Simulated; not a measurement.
# Ti2O6I, PBE with spin-orbit coupling: a self-consistent calculation at fixed positions

Program: an electronic-structure code (development build), plane waves with its own PAW datasets. The cell is a known structure type with other elements put in, at an estimated volume. It was generated, and needn't be a real material.

## Input

Lengths are in Å, energies in eV and positions fractional. Keys for the starting density, mixing and convergence are left out.

```yaml
crystal:
  lattice:
    - [0.0, 4.020665, 0.0]
    - [5.163568, -2.010332, 0.0]
    - [-1.595102, 2.010332, -6.480304]
  atoms:
    - { symbol: Ti, position: [0.822, 0.2495, 0.6055] }
    - { symbol: Ti, position: [0.178, 0.7505, 0.3945] }
    - { symbol: O, position: [0.298, 0.185, 0.589] }
    - { symbol: O, position: [0.702, 0.815, 0.411] }
    - { symbol: I, position: [0.0, 0.0, 0.0] }
    - { symbol: O, position: [0.974, 0.634, 0.686] }
    - { symbol: O, position: [0.026, 0.366, 0.314] }
    - { symbol: O, position: [0.66, 0.203, 0.883] }
    - { symbol: O, position: [0.34, 0.797, 0.117] }
kpoints:
  mp_grid: { grid: [5, 4, 3], shift: [0.0, 0.0, 0.0] }
magnetization:
  noncollinear: true
  spin_orbit: true
scf:
  occupations: { method: fermi_dirac }
hamiltonian:
  pseudopotentials: { kind: paw_fr }
  xc: pbe
total_charge: 1
basis:
  ecutwfc: 420
```

## Result

- Free energy: -15926.5021 eV per cell, -1769.6113 eV per atom (its zero depends on the PAW datasets)
- Energy extrapolated to zero smearing: -15926.4581 eV per cell
- Valence electrons: 76
- k-points at the start of the run: 31
- Spin: spinor wavefunctions, with every site's spin moment under 0.01 μB

Electrons near each atom are the smooth valence density's integral over a sphere (radii in Å: Ti 1.40, O 0.95, I 1.40). The spheres may overlap, only waves up to 11 Å⁻¹ are summed, and the values aren't ionic charges.

| Atom | Electrons |
|---|---|
| Ti 1 | 11.27 |
| Ti 2 | 11.27 |
| O 3 | 5.56 |
| O 4 | 5.56 |
| I 5 | 14.34 |
| O 6 | 5.51 |
| O 7 | 5.51 |
| O 8 | 5.45 |
| O 9 | 5.45 |

Long-wave Fourier components of the smooth valence density, as its integral over the cell times exp(-iG·r), in electrons:

| h k l | d, Å | Re | Im |
|---|---|---|---|
| 0 0 1 | 6.480 | -7.41 | 0.00 |
| 0 1 0 | 5.014 | 13.5 | 0.00 |
| 0 1 -1 | 4.523 | -1.70 | 0.00 |
| 1 0 0 | 3.674 | 19.8 | 0.00 |
| 1 -1 1 | 3.674 | 19.8 | 0.00 |
| 0 1 1 | 3.574 | 26.5 | 0.00 |
| 1 0 1 | 3.504 | -10.2 | 0.00 |
| 1 -1 0 | 3.504 | -10.2 | 0.00 |
| 0 0 2 | 3.240 | 12.5 | 0.00 |
| 0 1 -2 | 3.077 | 24.1 | 0.00 |
| 1 0 -1 | 2.957 | 9.79 | 0.00 |
| 1 -1 2 | 2.957 | 9.79 | 0.00 |
| 1 0 2 | 2.708 | 1.72 | 0.00 |
| 1 -1 -1 | 2.708 | 1.72 | 0.00 |

This state isn't known to be the ground state.
